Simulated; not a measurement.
# Zn2Fe4O8, PBE +U: a self-consistent calculation at fixed positions

Program: an electronic-structure code (development build), plane waves with its own PAW datasets. The cell is strained, with displaced atoms. It was generated, and needn't be a real material.

## Input

Lengths are in Å, energies in eV and positions fractional. Keys for the starting density, mixing and convergence are left out.

```yaml
crystal:
  lattice:
    - [-0.025134, 4.141047, 4.178871]
    - [4.171261, -0.106166, 4.259903]
    - [4.215291, 4.266108, -0.150196]
  atoms:
    - { symbol: Zn, position: [0.11239, 0.118849, 0.171201], spin: 0.0 }
    - { symbol: Zn, position: [0.888528, 0.820191, 0.894677], spin: 0.0 }
    - { symbol: Fe, position: [0.456763, 0.464595, 0.571523], spin: 4.0 }
    - { symbol: Fe, position: [0.917797, 0.531261, 0.549277], spin: -4.0 }
    - { symbol: Fe, position: [0.485176, 0.510777, 0.038492], spin: 4.0 }
    - { symbol: Fe, position: [0.513066, 0.025624, 0.465787], spin: -4.0 }
    - { symbol: O, position: [0.264334, 0.262292, 0.243491], spin: 0.0 }
    - { symbol: O, position: [0.331673, 0.733365, 0.733432], spin: 0.0 }
    - { symbol: O, position: [0.260828, 0.275051, 0.738448], spin: 0.0 }
    - { symbol: O, position: [0.726174, 0.268299, 0.707195], spin: 0.0 }
    - { symbol: O, position: [0.69981, 0.239938, 0.295792], spin: 0.0 }
    - { symbol: O, position: [0.682481, 0.790702, 0.721865], spin: 0.0 }
    - { symbol: O, position: [0.218561, 0.758087, 0.246803], spin: 0.0 }
    - { symbol: O, position: [0.706902, 0.725986, 0.324809], spin: 0.0 }
kpoints:
  mp_grid: { grid: [4, 4, 4], shift: [0.5, 0.0, 0.0] }
magnetization:
  spin_polarized: true
scf:
  occupations: { method: cold, width: 0.0528 }
hamiltonian:
  pseudopotentials: { kind: paw }
  xc: pbe
  hubbard:
    projectors: all-electron-ortho-atomic
    sites: [{ species: Fe, l: d, u: 2.02, j: 0.47 }]
basis:
  ecutwfc: 420
```

## Result

- Free energy: -29089.9156 eV per cell, -2077.8511 eV per atom (its zero depends on the PAW datasets)
- Energy extrapolated to zero smearing: -29089.9156 eV per cell
- Valence electrons: 136
- k-points at the start of the run: 32
- Spin: collinear
- Total spin moment of the cell: about 0.0 μB

Electrons near each atom are the smooth valence density's integral over a sphere (radii in Å: Zn 1.40, Fe 1.40, O 0.95). The spheres may overlap, only waves up to 11 Å⁻¹ are summed, and the values aren't ionic charges. The spin moments are the program's own, from other spheres that don't overlap.

| Atom | Electrons | Spin moment, μB |
|---|---|---|
| Zn 1 | 12.21 | 0.01 |
| Zn 2 | 11.11 | -0.01 |
| Fe 3 | 17.10 | 3.15 |
| Fe 4 | 16.00 | -3.48 |
| Fe 5 | 15.68 | 3.61 |
| Fe 6 | 16.73 | -3.37 |
| O 7 | 5.74 | -0.02 |
| O 8 | 5.70 | 0.18 |
| O 9 | 5.77 | 0.08 |
| O 10 | 5.71 | 0.06 |
| O 11 | 5.81 | -0.01 |
| O 12 | 5.78 | -0.16 |
| O 13 | 5.68 | 0.18 |
| O 14 | 5.73 | -0.25 |

Long-wave Fourier components of the smooth valence density, as the integral over the cell of the density times exp(-iG·r), in electrons:

| h k l | d, Å | Re | Im |
|---|---|---|---|
| 0 0 1 | 5.030 | -19.7 | 1.65 |
| 0 1 0 | 4.961 | -16.3 | 0.54 |
| 1 0 0 | 4.840 | -21.5 | 2.57 |
| 1 1 1 | 4.802 | 13.8 | -3.44 |
| 1 1 0 | 4.289 | -1.95 | 5.14 |
| 1 0 1 | 4.252 | 0.99 | -10.3 |
| 0 1 1 | 4.205 | -5.84 | -6.67 |
| 0 1 -1 | 3.105 | 14.7 | 16.8 |
| 1 0 -1 | 3.027 | 19.7 | -6.15 |
| 1 1 2 | 2.996 | -17.4 | -6.74 |
| 1 -1 0 | 2.984 | 18.7 | -6.14 |
| 1 2 1 | 2.979 | -15.4 | 5.25 |
| 2 1 1 | 2.941 | -20.5 | 9.10 |
| 1 1 -1 | 2.632 | 29.5 | 1.29 |

This state isn't known to be the ground state.
